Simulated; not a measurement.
# ZnLiSi, PBE: a self-consistent calculation at fixed positions

Program: an electronic-structure code (development build), plane waves with its own PAW datasets. The cell is a known structure type with other elements put in, at an estimated volume. It was generated, and needn't be a real material.

## Input

Lengths are in Å, energies in eV and positions fractional. Keys for the starting density, mixing and convergence are left out.

```yaml
crystal:
  lattice:
    - [0.0, 2.976289, 2.976289]
    - [2.976289, 0.0, 2.976289]
    - [2.976289, 2.976289, 0.0]
  atoms:
    - { symbol: Zn, position: [0.0, 0.0, 0.0] }
    - { symbol: Li, position: [0.5, 0.5, 0.5] }
    - { symbol: Si, position: [0.25, 0.25, 0.25] }
kpoints:
  mp_grid: { grid: [5, 5, 5], shift: [0.0, 0.0, 0.0] }
magnetization:
  spin_polarized: false
scf:
  occupations: { method: fermi_dirac }
  lower_state_search: "off"
hamiltonian:
  pseudopotentials: { kind: paw }
  xc: pbe
basis:
  ecutwfc: 420
```

## Result

- Free energy: -4159.7016 eV per cell, -1386.5672 eV per atom (its zero depends on the PAW datasets)
- Energy extrapolated to zero smearing: -4159.6828 eV per cell
- Valence electrons: 19
- k-points at the start of the run: 10
- Spin: not polarised

Electrons near each atom are the smooth valence density's integral over a sphere (radii in Å: Zn 1.40, Li 1.40, Si 1.40). The spheres may overlap, only waves up to 11 Å⁻¹ are summed, and the values aren't ionic charges.

| Atom | Electrons |
|---|---|
| Zn 1 | 11.33 |
| Li 2 | 2.85 |
| Si 3 | 3.26 |

Long-wave Fourier components of the smooth valence density, as the integral over the cell of the density times exp(-iG·r), in electrons:

| h k l | d, Å | Re | Im |
|---|---|---|---|
| 0 0 1 | 3.437 | 7.03 | -1.48 |
| 0 1 0 | 3.437 | 7.03 | -1.48 |
| 1 0 0 | 3.437 | 7.03 | -1.48 |
| 1 1 1 | 3.437 | 7.03 | 1.48 |
| 0 1 1 | 2.976 | 9.16 | 0.00 |
| 1 0 1 | 2.976 | 9.16 | 0.00 |
| 1 1 0 | 2.976 | 9.16 | 0.00 |
| 0 1 -1 | 2.105 | 8.23 | 0.00 |
| 1 0 -1 | 2.105 | 8.23 | 0.00 |
| 1 1 2 | 2.105 | 8.23 | 0.00 |
| 1 2 1 | 2.105 | 8.23 | 0.00 |
| 1 -1 0 | 2.105 | 8.23 | 0.00 |
| 2 1 1 | 2.105 | 8.23 | 0.00 |
| 0 1 2 | 1.795 | 4.36 | -0.14 |

This state isn't known to be the ground state.
